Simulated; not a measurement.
# InKF6C2, PBE: a self-consistent calculation at fixed positions

Program: an electronic-structure code (development build), plane waves with its own PAW datasets. The cell is a known structure type with other elements put in, at an estimated volume. It was generated, and needn't be a real material.

## Input

Lengths are in Å, energies in eV and positions fractional. Keys for the starting density, mixing and convergence are left out.

```yaml
crystal:
  lattice:
    - [0.0, 4.0247, 4.0247]
    - [4.0247, 0.0, 4.0247]
    - [4.0247, 4.0247, 0.0]
  atoms:
    - { symbol: In, position: [0.0, 0.0, 0.0] }
    - { symbol: K, position: [0.5, 0.5, 0.5] }
    - { symbol: F, position: [0.765, 0.235, 0.235] }
    - { symbol: F, position: [0.235, 0.765, 0.235] }
    - { symbol: F, position: [0.235, 0.765, 0.765] }
    - { symbol: F, position: [0.765, 0.235, 0.765] }
    - { symbol: F, position: [0.235, 0.235, 0.765] }
    - { symbol: F, position: [0.765, 0.765, 0.235] }
    - { symbol: C, position: [0.25, 0.25, 0.25] }
    - { symbol: C, position: [0.75, 0.75, 0.75] }
kpoints:
  mp_grid: { grid: [4, 4, 4], shift: [0.0, 0.0, 0.0] }
magnetization:
  spin_polarized: false
scf:
  occupations: { method: fermi_dirac }
  lower_state_search: "off"
hamiltonian:
  pseudopotentials: { kind: paw }
  xc: pbe
total_charge: -2
basis:
  ecutwfc: 420
```

## Result

- Free energy: -12459.5011 eV per cell, -1245.9501 eV per atom (its zero depends on the PAW datasets)
- Energy extrapolated to zero smearing: -12459.2965 eV per cell
- Valence electrons: 74
- k-points at the start of the run: 8
- Spin: not polarised

Electrons near each atom are the smooth valence density's integral over a sphere (radii in Å: In 1.40, K 1.40, F 0.96, C 1.06). The spheres may overlap, only waves up to 11 Å⁻¹ are summed, and the values aren't ionic charges.

| Atom | Electrons |
|---|---|
| In 1 | 13.25 |
| K 2 | 8.63 |
| F 3 | 6.83 |
| F 4 | 6.83 |
| F 5 | 6.83 |
| F 6 | 6.83 |
| F 7 | 6.83 |
| F 8 | 6.83 |
| C 9 | 2.99 |
| C 10 | 2.99 |

Long-wave Fourier components of the smooth valence density, as its integral over the cell times exp(-iG·r), in electrons:

| h k l | d, Å | Re | Im |
|---|---|---|---|
| 0 0 1 | 4.647 | 6.60 | 0.00 |
| 0 1 0 | 4.647 | 6.60 | 0.00 |
| 1 0 0 | 4.647 | 6.60 | 0.00 |
| 1 1 1 | 4.647 | 6.60 | 0.00 |
| 0 1 1 | 4.025 | 22.6 | 0.00 |
| 1 0 1 | 4.025 | 22.6 | 0.00 |
| 1 1 0 | 4.025 | 22.6 | 0.00 |
| 0 1 -1 | 2.846 | 5.76 | 0.00 |
| 1 0 -1 | 2.846 | 5.76 | 0.00 |
| 1 1 2 | 2.846 | 5.76 | 0.00 |
| 1 -1 0 | 2.846 | 5.76 | 0.00 |
| 1 2 1 | 2.846 | 5.76 | 0.00 |
| 2 1 1 | 2.846 | 5.76 | 0.00 |
| 0 1 2 | 2.427 | 1.27 | 0.00 |

This state isn't known to be the ground state.
